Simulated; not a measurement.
# PrH2, r2SCAN: a self-consistent calculation at fixed positions

Program: an electronic-structure code (development build), plane waves with its own PAW datasets. The cell is a known structure type with other elements put in, then strained and with its atoms displaced. It was generated, and needn't be a real material.

## Input

Lengths are in Å, energies in eV and positions fractional. Keys for the starting density, mixing and convergence are left out.

```yaml
crystal:
  lattice:
    - [-0.038867, 2.714171, 2.709588]
    - [2.672171, 0.039212, 2.631508]
    - [2.736408, 2.700328, -0.025025]
  atoms:
    - { symbol: Pr, position: [0.904324, 0.923015, 0.005954] }
    - { symbol: H, position: [0.227533, 0.304758, 0.22742] }
    - { symbol: H, position: [0.842497, 0.692973, 0.786826] }
kpoints:
  mp_grid: { grid: [6, 6, 6], shift: [0.0, 0.0, 0.0] }
magnetization:
  spin_polarized: false
scf:
  occupations: { method: fermi_dirac }
  lower_state_search: standard
hamiltonian:
  pseudopotentials: { kind: paw }
  xc: r2scan
basis:
  ecutwfc: 500
```

## Result

- Free energy: -6979.0075 eV per cell, -2326.3358 eV per atom (its zero depends on the PAW datasets)
- Energy extrapolated to zero smearing: -6978.8635 eV per cell
- Valence electrons: 15
- k-points at the start of the run: 112
- Spin: not polarised

Electrons near each atom are the smooth valence density's integral over a sphere (radii in Å: Pr 1.40, H 0.66). The spheres may overlap, only waves up to 11 Å⁻¹ are summed, and the values aren't ionic charges.

| Atom | Electrons |
|---|---|
| Pr 1 | 10.66 |
| H 2 | 0.73 |
| H 3 | 0.84 |

Long-wave Fourier components of the smooth valence density, as the integral over the cell of the density times exp(-iG·r), in electrons:

| h k l | d, Å | Re | Im |
|---|---|---|---|
| 1 0 0 | 3.165 | 5.49 | 3.24 |
| 0 0 1 | 3.143 | 6.22 | -0.24 |
| 1 1 1 | 3.106 | 2.59 | 5.05 |
| 0 1 0 | 3.045 | 4.46 | 2.59 |
| 0 1 1 | 2.722 | 2.92 | 2.14 |
| 1 0 1 | 2.687 | 2.83 | 2.88 |
| 1 1 0 | 2.681 | 0.79 | 4.53 |
| 1 0 -1 | 1.948 | 2.79 | 1.17 |
| 1 1 2 | 1.922 | 2.02 | 1.56 |
| 2 1 1 | 1.917 | 0.58 | 1.72 |
| 1 -1 0 | 1.903 | 2.78 | 0.08 |
| 0 1 -1 | 1.879 | 2.54 | 1.04 |
| 1 2 1 | 1.875 | 0.99 | 1.74 |
| 0 1 2 | 1.656 | 0.94 | 0.39 |

This state isn't known to be the ground state. Spin polarisation was switched off, and a magnetic state may lie much lower.
